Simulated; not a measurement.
# Sr4Pd2, r2SCAN +U with spin-orbit coupling: a self-consistent calculation at fixed positions

Program: an electronic-structure code (development build), plane waves with its own PAW datasets. The cell is a known structure type with other elements put in, then strained and with its atoms displaced. It was generated, and needn't be a real material.

## Input

Lengths are in Å, energies in eV and positions fractional. Keys for the starting density, mixing and convergence are left out.

```yaml
crystal:
  lattice:
    - [-0.00231, 4.724969, 0.010437]
    - [4.729675, -0.00231, 0.020393]
    - [2.3277, 2.342913, -8.3303]
  atoms:
    - { symbol: Sr, position: [0.492485, 0.998657, 0.000275] }
    - { symbol: Sr, position: [0.997193, 0.511802, 0.99981] }
    - { symbol: Sr, position: [0.326001, 0.320986, 0.342316] }
    - { symbol: Sr, position: [0.67528, 0.672567, 0.653677] }
    - { symbol: Pd, position: [0.134957, 0.130129, 0.722019], spin: 1, spin_axis: [0.25976, 0.26145, -0.92961] }
    - { symbol: Pd, position: [0.860633, 0.843533, 0.278601], spin: 1, spin_axis: [0.25976, 0.26145, -0.92961] }
kpoints:
  mp_grid: { grid: [4, 4, 2], shift: [0.0, 0.5, 0.5] }
magnetization:
  noncollinear: true
  spin_orbit: true
scf:
  occupations: { method: gaussian, width: 0.0238 }
hamiltonian:
  pseudopotentials: { kind: paw_fr }
  xc: r2scan
  hubbard:
    projectors: all-electron-ortho-atomic
    sites: [{ species: Pd, l: d, u: 2.37, j: 0.67 }]
basis:
  ecutwfc: 500
```

## Result

- Free energy: -28161.1904 eV per cell, -4693.5317 eV per atom (its zero depends on the PAW datasets)
- Energy extrapolated to zero smearing: -28161.1902 eV per cell
- Valence electrons: 76
- k-points at the start of the run: 32
- Spin: spinor wavefunctions, with every site's spin moment under 0.01 μB

Electrons near each atom are the smooth valence density's integral over a sphere (radii in Å: Sr 1.40, Pd 1.40). The spheres may overlap, only waves up to 11 Å⁻¹ are summed, and the values aren't ionic charges.

| Atom | Electrons |
|---|---|
| Sr 1 | 8.13 |
| Sr 2 | 8.13 |
| Sr 3 | 8.01 |
| Sr 4 | 8.01 |
| Pd 5 | 17.26 |
| Pd 6 | 17.26 |

Eigenvalues of the Hubbard occupation matrices (spin and orbital together):

- Pd 5 4d: 0.98 0.98 0.98 0.98 0.98 0.98 0.98 0.98 0.98 0.98
- Pd 6 4d: 0.98 0.98 0.98 0.98 0.98 0.98 0.98 0.98 0.98 0.98

Long-wave Fourier components of the smooth valence density, as its integral over the cell times exp(-iG·r), in electrons:

| h k l | d, Å | Re | Im |
|---|---|---|---|
| 0 0 1 | 8.345 | 1.78 | -0.12 |
| 0 1 0 | 4.561 | 12.4 | 1.97 |
| 1 0 0 | 4.552 | 13.3 | 0.10 |
| 1 0 1 | 4.541 | 12.4 | -0.01 |
| 0 1 1 | 4.540 | 13.1 | 1.92 |
| 0 0 2 | 4.173 | -19.1 | -0.02 |
| 0 1 -1 | 3.619 | -12.4 | -1.44 |
| 1 0 -1 | 3.609 | -12.0 | -0.73 |
| 1 0 2 | 3.594 | -12.3 | -0.13 |
| 0 1 2 | 3.588 | -11.6 | -0.87 |
| 1 -1 0 | 3.344 | 25.4 | -2.68 |
| 1 1 1 | 3.341 | 25.3 | 2.71 |
| 1 1 0 | 3.112 | -19.6 | -0.53 |
| 1 -1 1 | 3.107 | -20.0 | -0.18 |

This state isn't known to be the ground state.
